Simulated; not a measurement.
# F3RbCa, PBE: a self-consistent calculation at fixed positions

Program: an electronic-structure code (development build), plane waves with its own PAW datasets. The cell is strained, with displaced atoms. It was generated, and needn't be a real material.

## Input

Lengths are in Å, energies in eV and positions fractional. Keys for the starting density, mixing and convergence are left out.

```yaml
crystal:
  lattice:
    - [4.63716, -0.058544, 0.038324]
    - [-0.058544, 4.503983, -0.029869]
    - [0.038324, -0.029869, 4.564924]
  atoms:
    - { symbol: F, position: [0.016851, 0.479265, 0.574901] }
    - { symbol: F, position: [0.477556, 0.043102, 0.531233] }
    - { symbol: F, position: [0.49784, 0.456759, 0.985646] }
    - { symbol: Rb, position: [0.976131, 0.053329, 0.008738] }
    - { symbol: Ca, position: [0.45533, 0.469631, 0.492349] }
kpoints:
  mp_grid: { grid: [4, 4, 4], shift: [0.5, 0.0, 0.0] }
magnetization:
  spin_polarized: false
scf:
  occupations: { method: fermi_dirac }
  lower_state_search: "off"
hamiltonian:
  pseudopotentials: { kind: paw }
  xc: pbe
basis:
  ecutwfc: 420
```

## Result

- Free energy: -7517.4215 eV per cell, -1503.4843 eV per atom (its zero depends on the PAW datasets)
- Energy extrapolated to zero smearing: -7517.4215 eV per cell
- Valence electrons: 40
- k-points at the start of the run: 32
- Spin: not polarised

Electrons near each atom are the smooth valence density's integral over a sphere (radii in Å: F 0.96, Rb 1.40, Ca 1.40). The spheres may overlap, only waves up to 11 Å⁻¹ are summed, and the values aren't ionic charges.

| Atom | Electrons |
|---|---|
| F 1 | 6.71 |
| F 2 | 6.74 |
| F 3 | 6.70 |
| Rb 4 | 7.45 |
| Ca 5 | 8.90 |

Long-wave Fourier components of the smooth valence density, as the integral over the cell of the density times exp(-iG·r), in electrons:

| h k l | d, Å | Re | Im |
|---|---|---|---|
| 1 0 0 | 4.636 | -7.48 | -2.82 |
| 0 0 1 | 4.564 | -6.88 | 4.13 |
| 0 1 0 | 4.503 | -7.85 | -7.71 |
| 1 0 1 | 3.279 | 5.51 | 4.68 |
| 1 -1 0 | 3.272 | 4.78 | 0.25 |
| 0 1 -1 | 3.226 | 3.66 | 2.26 |
| 1 0 -1 | 3.226 | 4.58 | 2.61 |
| 1 1 0 | 3.189 | 3.82 | 4.11 |
| 0 1 1 | 3.185 | 4.84 | -1.67 |
| 1 -1 1 | 2.686 | 12.3 | -2.39 |
| 1 -1 -1 | 2.633 | 11.9 | 3.94 |
| 1 1 1 | 2.617 | 13.1 | -5.30 |
| 1 1 -1 | 2.612 | 13.4 | 1.27 |
| 2 0 0 | 2.318 | 20.0 | 3.57 |

This state isn't known to be the ground state.
